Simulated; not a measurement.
# Zn12Tb, PBE: a self-consistent calculation at fixed positions

Program: an electronic-structure code (development build), plane waves with its own PAW datasets. The cell is disordered. It was generated, and needn't be a real material.

## Input

Lengths are in Å, energies in eV and positions fractional. Keys for the starting density, mixing and convergence are left out.

```yaml
crystal:
  lattice:
    - [6.453931, 0.861103, -1.15498]
    - [0.170136, 4.959554, -0.109147]
    - [0.044325, 1.262651, 6.938569]
  atoms:
    - { symbol: Zn, position: [0.635366, 0.294525, 0.345403] }
    - { symbol: Zn, position: [0.257209, 0.527019, 0.517695] }
    - { symbol: Zn, position: [0.029111, 0.714425, 0.833422] }
    - { symbol: Zn, position: [0.666667, 0.715708, 0.110199] }
    - { symbol: Tb, position: [0.884996, 0.185124, 0.027638] }
    - { symbol: Zn, position: [0.555046, 0.132974, 0.67776] }
    - { symbol: Zn, position: [0.937629, 0.37657, 0.618883] }
    - { symbol: Zn, position: [0.375281, 0.012302, 0.220141] }
    - { symbol: Zn, position: [0.96456, 0.938788, 0.478399] }
    - { symbol: Zn, position: [0.269404, 0.250272, 0.868031] }
    - { symbol: Zn, position: [0.409746, 0.692658, 0.816249] }
    - { symbol: Zn, position: [0.259102, 0.532384, 0.160513] }
    - { symbol: Zn, position: [0.591753, 0.706108, 0.524812] }
kpoints:
  mp_grid: { grid: [3, 4, 3], shift: [0.0, 0.0, 0.0] }
magnetization:
  spin_polarized: false
scf:
  occupations: { method: fermi_dirac }
  lower_state_search: "off"
hamiltonian:
  pseudopotentials: { kind: paw }
  xc: pbe
basis:
  ecutwfc: 420
```

## Result

- Free energy: -49765.8650 eV per cell, -3828.1435 eV per atom (its zero depends on the PAW datasets)
- Energy extrapolated to zero smearing: -49765.3932 eV per cell
- Valence electrons: 163
- k-points at the start of the run: 19
- Spin: not polarised

Electrons near each atom are the smooth valence density's integral over a sphere (radii in Å: Zn 1.40, Tb 1.40). The spheres may overlap, only waves up to 11 Å⁻¹ are summed, and the values aren't ionic charges.

| Atom | Electrons |
|---|---|
| Zn 1 | 11.51 |
| Zn 2 | 11.50 |
| Zn 3 | 11.42 |
| Zn 4 | 11.30 |
| Tb 5 | 16.90 |
| Zn 6 | 11.36 |
| Zn 7 | 11.45 |
| Zn 8 | 11.37 |
| Zn 9 | 11.28 |
| Zn 10 | 11.51 |
| Zn 11 | 11.41 |
| Zn 12 | 11.34 |
| Zn 13 | 11.46 |

Long-wave Fourier components of the smooth valence density, as its integral over the cell times exp(-iG·r), in electrons:

| h k l | d, Å | Re | Im |
|---|---|---|---|
| 0 0 1 | 6.859 | -1.45 | 7.39 |
| 1 0 0 | 6.421 | -7.50 | -3.31 |
| 1 0 -1 | 5.154 | -0.43 | -16.1 |
| 0 1 0 | 4.808 | -8.54 | -2.53 |
| 0 1 1 | 4.334 | 2.82 | -9.45 |
| 1 0 1 | 4.328 | 12.8 | 2.85 |
| 1 1 0 | 4.267 | 7.00 | 5.56 |
| 1 1 1 | 3.707 | -8.90 | -15.8 |
| 0 1 -1 | 3.633 | 7.01 | 1.80 |
| 1 1 -1 | 3.545 | 0.25 | -1.79 |
| 1 -1 0 | 3.534 | -5.73 | 21.7 |
| 1 -1 -1 | 3.488 | 4.81 | 11.8 |
| 0 0 2 | 3.430 | 7.94 | -11.2 |
| 1 0 -2 | 3.270 | 11.2 | 14.7 |

This state isn't known to be the ground state.
